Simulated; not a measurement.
# Mn2Sn2O6, LDA: a self-consistent calculation at fixed positions

Program: an electronic-structure code (development build), plane waves with its own PAW datasets. The cell is a slab in vacuum. It was generated, and needn't be a real material.

## Input

Lengths are in Å, energies in eV and positions fractional. Keys for the starting density, mixing and convergence are left out.

```yaml
crystal:
  lattice:
    - [5.404568, 0.0, 0.0]
    - [2.894189, -4.993225, 0.0]
    - [0.0, 0.0, 20.73799993]
  atoms:
    - { symbol: Mn, position: [0.439135, 0.866505, 0.53132019] }
    - { symbol: Mn, position: [0.952758, 0.649261, 0.59012441] }
    - { symbol: Sn, position: [0.729457, 0.308735, 0.48807782] }
    - { symbol: Sn, position: [0.039, 0.545062, 0.42908722] }
    - { symbol: O, position: [0.678994, 0.514824, 0.57452205] }
    - { symbol: O, position: [0.247066, 0.599193, 0.51178199] }
    - { symbol: O, position: [0.685147, 0.645732, 0.44603313] }
    - { symbol: O, position: [0.667714, 0.044618, 0.54599714] }
    - { symbol: O, position: [0.50317, 0.208787, 0.40987559] }
    - { symbol: O, position: [0.13386, 0.162023, 0.46706885] }
kpoints:
  mp_grid: { grid: [4, 4, 1], shift: [0.0, 0.5, 0.0] }
magnetization:
  spin_polarized: false
scf:
  occupations: { method: methfessel_paxton, width: 0.0194 }
  lower_state_search: "off"
hamiltonian:
  pseudopotentials: { kind: paw }
  xc: lda
efield:
  axis: 3
  dipole_correction: true
basis:
  ecutwfc: 420
```

## Result

- Free energy: -22759.3080 eV per cell, -2275.9308 eV per atom (its zero depends on the PAW datasets)
- Energy extrapolated to zero smearing: -22759.3075 eV per cell
- Valence electrons: 94
- k-points at the start of the run: 8
- Spin: not polarised

Electrons near each atom are the smooth valence density's integral over a sphere (radii in Å: Mn 1.40, Sn 1.40, O 0.95). The spheres may overlap, only waves up to 11 Å⁻¹ are summed, and the values aren't ionic charges.

| Atom | Electrons |
|---|---|
| Mn 1 | 14.47 |
| Mn 2 | 14.10 |
| Sn 3 | 12.69 |
| Sn 4 | 12.86 |
| O 5 | 5.57 |
| O 6 | 5.53 |
| O 7 | 5.82 |
| O 8 | 5.53 |
| O 9 | 5.39 |
| O 10 | 5.64 |

Long-wave Fourier components of the smooth valence density, as its integral over the cell times exp(-iG·r), in electrons:

| h k l | d, Å | Re | Im |
|---|---|---|---|
| 0 0 1 | 20.738 | -86.8 | 2.26 |
| 0 0 2 | 10.369 | 67.4 | -3.73 |
| 0 0 3 | 6.913 | -41.6 | 4.01 |
| 0 0 4 | 5.184 | 16.3 | -3.16 |
| 0 1 0 | 4.993 | -17.0 | 9.06 |
| 0 1 1 | 4.854 | 5.44 | -6.84 |
| 0 1 -1 | 4.854 | 23.7 | -8.55 |
| 1 1 0 | 4.829 | -15.0 | -1.41 |
| 1 1 1 | 4.703 | 13.3 | 2.56 |
| 1 1 -1 | 4.703 | 11.1 | 3.44 |
| 1 0 0 | 4.676 | 0.23 | 12.2 |
| 1 0 1 | 4.561 | -2.59 | -9.94 |
| 1 0 -1 | 4.561 | 4.78 | -11.9 |
| 0 1 2 | 4.499 | 7.56 | 1.60 |

This state isn't known to be the ground state.
